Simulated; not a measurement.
# Cu2Si2Dy2, PBE with spin-orbit coupling: a self-consistent calculation at fixed positions

Program: an electronic-structure code (development build), plane waves with its own PAW datasets. The cell matches entry 1542217 of the Crystallography Open Database, at 1.048 times its volume per atom.

## Input

Lengths are in Å, energies in eV and positions fractional. Keys for the starting density, mixing and convergence are left out.

```yaml
crystal:
  lattice:
    - [4.21096549, 0.0, 0.0]
    - [-2.10548274, 3.64680174, 0.0]
    - [0.0, 0.0, 7.53220455]
  atoms:
    - { symbol: Cu, position: [0.3333, 0.6667, 0.25], spin: 1, spin_axis: [0.0, 0.0, 1.0] }
    - { symbol: Cu, position: [0.6666, 0.3333, 0.75], spin: -1, spin_axis: [0.0, 0.0, 1.0] }
    - { symbol: Si, position: [0.3333, 0.6667, 0.75] }
    - { symbol: Si, position: [0.6666, 0.3333, 0.25] }
    - { symbol: Dy, position: [0.0, 0.0, 0.0], spin: 5, spin_axis: [0.0, 0.0, 1.0] }
    - { symbol: Dy, position: [0.0, 0.0, 0.5], spin: -5, spin_axis: [0.0, 0.0, 1.0] }
kpoints:
  mp_grid: { grid: [5, 5, 3], shift: [0.0, 0.0, 0.5] }
magnetization:
  noncollinear: true
  spin_orbit: true
scf:
  occupations: { method: fermi_dirac }
hamiltonian:
  pseudopotentials: { kind: paw_fr }
  xc: pbe
basis:
  ecutwfc: 420
```

## Result

- Free energy: -35761.3385 eV per cell, -5960.2231 eV per atom (its zero depends on the PAW datasets)
- Energy extrapolated to zero smearing: -35761.1620 eV per cell
- Valence electrons: 86
- k-points at the start of the run: 45
- Spin: spinor wavefunctions
- Total spin moment of the cell: about (0.0, 0.1, 0.0) μB

Electrons near each atom are the smooth valence density's integral over a sphere (radii in Å: Cu 1.40, Si 1.40, Dy 1.40). The spheres may overlap, only waves up to 11 Å⁻¹ are summed, and the values aren't ionic charges. The spin moments are the program's own, under a smooth weight round each atom that overlaps its neighbours', so an atom can show some of a neighbour's spin and they needn't add up to the total.

| Atom | Electrons | Spin moment (x, y, z), μB |
|---|---|---|
| Cu 1 | 18.72 | 0.00, 0.00, 0.00 |
| Cu 2 | 18.72 | 0.00, 0.00, 0.00 |
| Si 3 | 3.44 | 0.00, 0.00, 0.00 |
| Si 4 | 3.44 | 0.00, 0.00, 0.00 |
| Dy 5 | 17.77 | -1.58, 0.04, 4.15 |
| Dy 6 | 17.77 | 1.58, 0.04, -4.15 |

Long-wave Fourier components of the smooth valence density, as its integral over the cell times exp(-iG·r), in electrons:

| h k l | d, Å | Re | Im |
|---|---|---|---|
| 0 0 2 | 3.766 | -6.52 | 0.00 |
| 1 0 0 | 3.647 | 10.9 | -0.01 |
| 1 -1 0 | 3.647 | 10.9 | -0.01 |
| 0 1 0 | 3.647 | 10.9 | 0.00 |
| 1 0 1 | 3.282 | -23.8 | -0.01 |
| 1 0 -1 | 3.282 | 23.8 | 0.01 |
| 1 -1 1 | 3.282 | 23.8 | 0.01 |
| 1 -1 -1 | 3.282 | -23.8 | -0.01 |
| 0 1 1 | 3.282 | 23.8 | 0.00 |
| 0 1 -1 | 3.282 | -23.8 | 0.00 |
| 1 0 2 | 2.620 | 36.8 | 0.00 |
| 1 0 -2 | 2.620 | 36.8 | 0.00 |
| 1 -1 2 | 2.620 | 36.8 | 0.00 |
| 1 -1 -2 | 2.620 | 36.8 | 0.00 |

This state isn't known to be the ground state. An open f shell has many self-consistent states, and a run often ends in a higher one.
